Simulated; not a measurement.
# Al, PBE: a self-consistent calculation at fixed positions

Program: an electronic-structure code (development build), plane waves with its own PAW datasets. The system is an isolated atom, molecule or cluster in a periodic box.

## Input

Lengths are in Å, energies in eV and positions fractional. Keys for the starting density, mixing and convergence are left out.

```yaml
crystal:
  lattice:
    - [10.017629, 0.0, 0.0]
    - [0.0, 10.786994, 0.0]
    - [0.0, 0.0, 10.471832]
  atoms:
    - { symbol: Al, position: [0.5, 0.5, 0.5], spin: 1.0 }
kpoints:
  mp_grid: { grid: [1, 1, 1], shift: [0.0, 0.0, 0.0] }
magnetization:
  spin_polarized: true
scf:
  occupations: { method: fermi_dirac }
hamiltonian:
  pseudopotentials: { kind: paw }
  xc: pbe
basis:
  ecutwfc: 420
```

## Result

- Free energy: -534.1411 eV per cell, -534.1411 eV per atom (its zero depends on the PAW datasets)
- Energy extrapolated to zero smearing: -534.0461 eV per cell
- Valence electrons: 3
- k-points at the start of the run: 1
- Spin: collinear
- Total spin moment of the cell: about 1.0 μB

Electrons near each atom are the smooth valence density's integral over a sphere (radii in Å: Al 1.40). The spheres may overlap, only waves up to 11 Å⁻¹ are summed, and the values aren't ionic charges. The spin moments are the program's own, from other spheres that don't overlap.

| Atom | Electrons | Spin moment, μB |
|---|---|---|
| Al 1 | 1.54 | 0.99 |

Long-wave Fourier components of the smooth valence density, as its integral over the cell times exp(-iG·r), in electrons:

| h k l | d, Å | Re | Im |
|---|---|---|---|
| 0 1 0 | 10.787 | -2.57 | 0.00 |
| 0 0 1 | 10.472 | -2.56 | 0.00 |
| 1 0 0 | 10.018 | -2.54 | 0.00 |
| 0 1 1 | 7.514 | 2.20 | 0.00 |
| 0 1 -1 | 7.514 | 2.20 | 0.00 |
| 1 1 0 | 7.340 | 2.19 | 0.00 |
| 1 -1 0 | 7.340 | 2.19 | 0.00 |
| 1 0 1 | 7.239 | 2.17 | 0.00 |
| 1 0 -1 | 7.239 | 2.17 | 0.00 |
| 1 1 1 | 6.011 | -1.87 | 0.00 |
| 1 1 -1 | 6.011 | -1.87 | 0.00 |
| 1 -1 1 | 6.011 | -1.87 | 0.00 |
| 1 -1 -1 | 6.011 | -1.87 | 0.00 |
| 0 2 0 | 5.394 | 1.65 | 0.00 |

This state isn't known to be the ground state.
